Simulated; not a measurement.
# GeI2Zr2, PBE with spin-orbit coupling: a self-consistent calculation at fixed positions

Program: an electronic-structure code (development build), plane waves with its own PAW datasets. The cell is a known structure type with other elements put in, at an estimated volume, with no exact symmetry. It was generated, and needn't be a real material.

## Input

Lengths are in Å, energies in eV and positions fractional. Keys for the starting density, mixing and convergence are left out.

```yaml
crystal:
  lattice:
    - [3.81818103, -0.07291313, 0.03281442]
    - [-1.97223466, 3.56769061, -0.04695625]
    - [0.08012315, -0.08613216, 10.02128791]
  atoms:
    - { symbol: Ge, position: [0.97806, 0.997905, 0.500034] }
    - { symbol: I, position: [0.295163, 0.659252, 0.85878] }
    - { symbol: I, position: [0.686259, 0.318456, 0.163105] }
    - { symbol: Zr, position: [0.345169, 0.665312, 0.34532] }
    - { symbol: Zr, position: [0.635099, 0.315925, 0.664744] }
kpoints:
  mp_grid: { grid: [5, 5, 2], shift: [0.0, 0.5, 0.5] }
magnetization:
  noncollinear: true
  spin_orbit: true
scf:
  occupations: { method: fermi_dirac }
hamiltonian:
  pseudopotentials: { kind: paw_fr }
  xc: pbe
basis:
  ecutwfc: 420
```

## Result

- Free energy: -27700.0588 eV per cell, -5540.0118 eV per atom (its zero depends on the PAW datasets)
- Energy extrapolated to zero smearing: -27700.0248 eV per cell
- Valence electrons: 72
- k-points at the start of the run: 25
- Spin: spinor wavefunctions, with every site's spin moment under 0.01 μB

Electrons near each atom are the smooth valence density's integral over a sphere (radii in Å: Ge 1.40, I 1.40, Zr 1.40). The spheres may overlap, only waves up to 11 Å⁻¹ are summed, and the values aren't ionic charges.

| Atom | Electrons |
|---|---|
| Ge 1 | 13.20 |
| I 2 | 15.17 |
| I 3 | 15.19 |
| Zr 4 | 10.01 |
| Zr 5 | 9.91 |

Long-wave Fourier components of the smooth valence density, as its integral over the cell times exp(-iG·r), in electrons:

| h k l | d, Å | Re | Im |
|---|---|---|---|
| 0 0 1 | 10.019 | -6.94 | -0.89 |
| 0 0 2 | 5.010 | -4.51 | 1.76 |
| 0 1 0 | 3.529 | -6.69 | -0.99 |
| 1 -1 0 | 3.410 | -10.3 | 1.47 |
| 0 1 -1 | 3.346 | -7.37 | 0.58 |
| 0 0 3 | 3.340 | -18.1 | 3.13 |
| 0 1 1 | 3.311 | -19.0 | 0.20 |
| 1 0 0 | 3.306 | -5.14 | 0.47 |
| 1 -1 1 | 3.250 | -18.8 | 0.09 |
| 1 -1 -1 | 3.206 | -11.9 | -1.24 |
| 1 0 1 | 3.146 | -1.88 | -1.60 |
| 1 0 -1 | 3.134 | -17.7 | -2.80 |
| 0 1 -2 | 2.908 | 39.8 | 5.51 |
| 0 1 2 | 2.862 | -10.3 | 1.01 |

This state isn't known to be the ground state.
